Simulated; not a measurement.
# IAs4O6Cs, r2SCAN: a self-consistent calculation at fixed positions

Program: an electronic-structure code (development build), plane waves with its own PAW datasets. The cell is a known structure type with other elements put in, then strained and with its atoms displaced. It was generated, and needn't be a real material.

## Input

Lengths are in Å, energies in eV and positions fractional. Keys for the starting density, mixing and convergence are left out.

```yaml
crystal:
  lattice:
    - [2.841537, 4.633388, -0.152644]
    - [-2.68494, 4.542977, 0.047396]
    - [-0.347314, -0.105502, 9.057932]
  atoms:
    - { symbol: I, position: [0.999821, 0.004946, 0.991517] }
    - { symbol: As, position: [0.332811, 0.337966, 0.216763] }
    - { symbol: As, position: [0.664875, 0.660053, 0.227009] }
    - { symbol: As, position: [0.336013, 0.345902, 0.782175] }
    - { symbol: As, position: [0.657526, 0.676039, 0.771399] }
    - { symbol: O, position: [0.500422, 0.496168, 0.313884] }
    - { symbol: O, position: [0.506085, 0.985353, 0.317169] }
    - { symbol: O, position: [0.987499, 0.516538, 0.311986] }
    - { symbol: O, position: [0.005744, 0.48969, 0.682062] }
    - { symbol: O, position: [0.502129, 0.991455, 0.684946] }
    - { symbol: O, position: [0.514651, 0.486631, 0.688826] }
    - { symbol: Cs, position: [0.991658, 0.99355, 0.497644] }
kpoints:
  mp_grid: { grid: [4, 4, 2], shift: [0.0, 0.0, 0.5] }
magnetization:
  spin_polarized: false
scf:
  occupations: { method: fermi_dirac }
  lower_state_search: "off"
hamiltonian:
  pseudopotentials: { kind: paw }
  xc: r2scan
total_charge: -2
basis:
  ecutwfc: 500
```

## Result

- Free energy: -36063.2330 eV per cell, -3005.2694 eV per atom (its zero depends on the PAW datasets)
- Energy extrapolated to zero smearing: -36063.1555 eV per cell
- Valence electrons: 124
- k-points at the start of the run: 16
- Spin: not polarised

Electrons near each atom are the smooth valence density's integral over a sphere (radii in Å: I 1.40, As 1.40, O 0.95, Cs 1.40). The spheres may overlap, only waves up to 11 Å⁻¹ are summed, and the values aren't ionic charges.

| Atom | Electrons |
|---|---|
| I 1 | 15.21 |
| As 2 | 15.14 |
| As 3 | 15.94 |
| As 4 | 15.31 |
| As 5 | 15.91 |
| O 6 | 5.98 |
| O 7 | 5.87 |
| O 8 | 5.90 |
| O 9 | 5.82 |
| O 10 | 5.95 |
| O 11 | 6.01 |
| Cs 12 | 6.76 |

Long-wave Fourier components of the smooth valence density, as its integral over the cell times exp(-iG·r), in electrons:

| h k l | d, Å | Re | Im |
|---|---|---|---|
| 0 0 1 | 9.038 | 4.22 | 0.76 |
| 1 0 0 | 4.793 | -17.3 | 0.97 |
| 0 1 0 | 4.659 | -17.3 | 0.98 |
| 1 1 0 | 4.585 | -14.7 | 0.05 |
| 0 0 2 | 4.519 | -48.4 | 1.15 |
| 1 0 -1 | 4.373 | 7.17 | -1.87 |
| 0 1 1 | 4.231 | 7.75 | -0.74 |
| 1 1 -1 | 4.125 | 8.75 | -0.06 |
| 1 0 1 | 4.108 | 7.90 | -2.11 |
| 0 1 -1 | 4.057 | 6.94 | -3.08 |
| 1 1 1 | 4.055 | 8.16 | 1.61 |
| 1 0 -2 | 3.419 | 42.3 | -1.79 |
| 0 1 2 | 3.331 | 40.6 | -0.13 |
| 1 1 -2 | 3.253 | 38.9 | -1.02 |

This state isn't known to be the ground state.
